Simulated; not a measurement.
# HoBaFe2O5, a composed functional: a self-consistent calculation at fixed positions

Program: an electronic-structure code (development build), plane waves with its own PAW datasets. The cell is a slab in vacuum. It was generated, and needn't be a real material.

## Input

Lengths are in Å, energies in eV and positions fractional. Keys for the starting density, mixing and convergence are left out.

```yaml
crystal:
  lattice:
    - [4.005549, 0.0, 0.0]
    - [-0.038674, 7.72996, 0.0]
    - [0.0, 0.0, 19.12879]
  atoms:
    - { symbol: Ho, position: [0.976554, 0.518111, 0.55564361] }
    - { symbol: Ba, position: [0.003546, 0.001515, 0.54818226] }
    - { symbol: Fe, position: [0.486975, 0.277606, 0.4485318] }
    - { symbol: Fe, position: [0.51611, 0.742042, 0.44844137] }
    - { symbol: O, position: [0.517393, 0.005173, 0.45260801] }
    - { symbol: O, position: [0.99698, 0.315471, 0.45740498] }
    - { symbol: O, position: [0.010414, 0.6859, 0.44435639] }
    - { symbol: O, position: [0.487018, 0.334735, 0.54297228] }
    - { symbol: O, position: [0.496578, 0.689085, 0.554304] }
kpoints:
  mp_grid: { grid: [5, 3, 1], shift: [0.5, 0.0, 0.0] }
magnetization:
  spin_polarized: false
scf:
  occupations: { method: fermi_dirac }
  lower_state_search: standard
hamiltonian:
  pseudopotentials: { kind: paw }
  xc: { exchange: r2scan, correlation: pbe }
efield:
  axis: 3
  dipole_correction: true
  amplitude: -0.002
basis:
  ecutwfc: 500
```

## Result

- Free energy: -29101.9237 eV per cell, -3233.5471 eV per atom (its zero depends on the PAW datasets)
- Energy extrapolated to zero smearing: -29101.6322 eV per cell
- Valence electrons: 93
- k-points at the start of the run: 8
- Spin: not polarised

Electrons near each atom are the smooth valence density's integral over a sphere (radii in Å: Ho 1.40, Ba 1.40, Fe 1.40, O 0.95). The spheres may overlap, only waves up to 11 Å⁻¹ are summed, and the values aren't ionic charges.

| Atom | Electrons |
|---|---|
| Ho 1 | 18.80 |
| Ba 2 | 7.32 |
| Fe 3 | 15.65 |
| Fe 4 | 15.41 |
| O 5 | 5.59 |
| O 6 | 5.60 |
| O 7 | 5.58 |
| O 8 | 5.66 |
| O 9 | 5.63 |

Long-wave Fourier components of the smooth valence density, as its integral over the cell times exp(-iG·r), in electrons:

| h k l | d, Å | Re | Im |
|---|---|---|---|
| 0 0 1 | 19.129 | -87.2 | -2.05 |
| 0 0 2 | 9.564 | 71.2 | 4.23 |
| 0 1 0 | 7.730 | -18.2 | 2.56 |
| 0 1 1 | 7.167 | 16.2 | -7.07 |
| 0 1 -1 | 7.167 | 17.7 | 2.83 |
| 0 0 3 | 6.376 | -48.0 | -6.44 |
| 0 1 2 | 6.012 | -12.1 | 10.1 |
| 0 1 -2 | 6.012 | -14.9 | -8.25 |
| 0 1 3 | 4.919 | 6.68 | -11.4 |
| 0 1 -3 | 4.919 | 10.3 | 12.8 |
| 0 0 4 | 4.782 | 22.1 | 8.42 |
| 0 1 4 | 4.067 | -0.72 | 10.9 |
| 0 1 -4 | 4.067 | -4.67 | -15.8 |
| 1 0 0 | 4.005 | -9.90 | 2.24 |

This state isn't known to be the ground state.
